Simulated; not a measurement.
# In2Os2O6, r2SCAN: a self-consistent calculation at fixed positions

Program: an electronic-structure code (development build), plane waves with its own PAW datasets. The cell is a crystal's, with a point defect. It was generated, and needn't be a real material.

## Input

Lengths are in Å, energies in eV and positions fractional. Keys for the starting density, mixing and convergence are left out.

```yaml
crystal:
  lattice:
    - [3.329732, 0.037593, 0.049595]
    - [-1.632309, 3.032481, 0.018297]
    - [0.181491, 0.182099, 11.930047]
  atoms:
    - { symbol: In, position: [0.998183, 0.986959, 0.002355] }
    - { symbol: In, position: [0.011579, 0.018849, 0.496978] }
    - { symbol: Os, position: [0.649638, 0.337837, 0.252744] }
    - { symbol: O, position: [0.352168, 0.638566, 0.749881] }
    - { symbol: O, position: [0.724756, 0.380927, 0.094447] }
    - { symbol: Os, position: [0.361975, 0.713267, 0.590594] }
    - { symbol: O, position: [0.650089, 0.315473, 0.420677] }
    - { symbol: O, position: [0.359022, 0.685819, 0.915687] }
    - { symbol: O, position: [0.961435, 0.011007, 0.242062] }
    - { symbol: O, position: [0.015605, 0.999497, 0.756518] }
kpoints:
  mp_grid: { grid: [6, 6, 2], shift: [0.5, 0.5, 0.5] }
magnetization:
  spin_polarized: false
scf:
  occupations: { method: fermi_dirac, width: 0.0194 }
  lower_state_search: "off"
hamiltonian:
  pseudopotentials: { kind: paw }
  xc: r2scan
basis:
  ecutwfc: 500
```

## Result

- Free energy: -37408.7043 eV per cell, -3740.8704 eV per atom (its zero depends on the PAW datasets)
- Energy extrapolated to zero smearing: -37408.6987 eV per cell
- Valence electrons: 94
- k-points at the start of the run: 36
- Spin: not polarised

Electrons near each atom are the smooth valence density's integral over a sphere (radii in Å: In 1.40, Os 1.40, O 0.95). The spheres may overlap, only waves up to 11 Å⁻¹ are summed, and the values aren't ionic charges.

| Atom | Electrons |
|---|---|
| In 1 | 11.47 |
| In 2 | 12.76 |
| Os 3 | 15.47 |
| O 4 | 5.37 |
| O 5 | 5.81 |
| Os 6 | 15.62 |
| O 7 | 5.78 |
| O 8 | 5.59 |
| O 9 | 5.83 |
| O 10 | 5.28 |

Long-wave Fourier components of the smooth valence density, as its integral over the cell times exp(-iG·r), in electrons:

| h k l | d, Å | Re | Im |
|---|---|---|---|
| 0 0 1 | 11.922 | -7.85 | -4.62 |
| 0 0 2 | 5.961 | 5.56 | -7.57 |
| 0 0 3 | 3.974 | -0.93 | 11.9 |
| 0 1 0 | 3.050 | 7.39 | 0.84 |
| 0 0 4 | 2.981 | 23.4 | -2.86 |
| 0 1 1 | 2.975 | -22.0 | 1.12 |
| 1 0 0 | 2.948 | 3.70 | 1.74 |
| 0 1 -1 | 2.934 | 20.9 | -3.49 |
| 1 -1 0 | 2.896 | 6.69 | 0.18 |
| 1 0 1 | 2.889 | 25.7 | 3.27 |
| 1 0 -1 | 2.835 | -16.4 | 4.04 |
| 1 -1 1 | 2.822 | -16.6 | -2.09 |
| 1 -1 -1 | 2.806 | 22.3 | -3.66 |
| 0 1 2 | 2.747 | 13.5 | 7.68 |

This state isn't known to be the ground state.
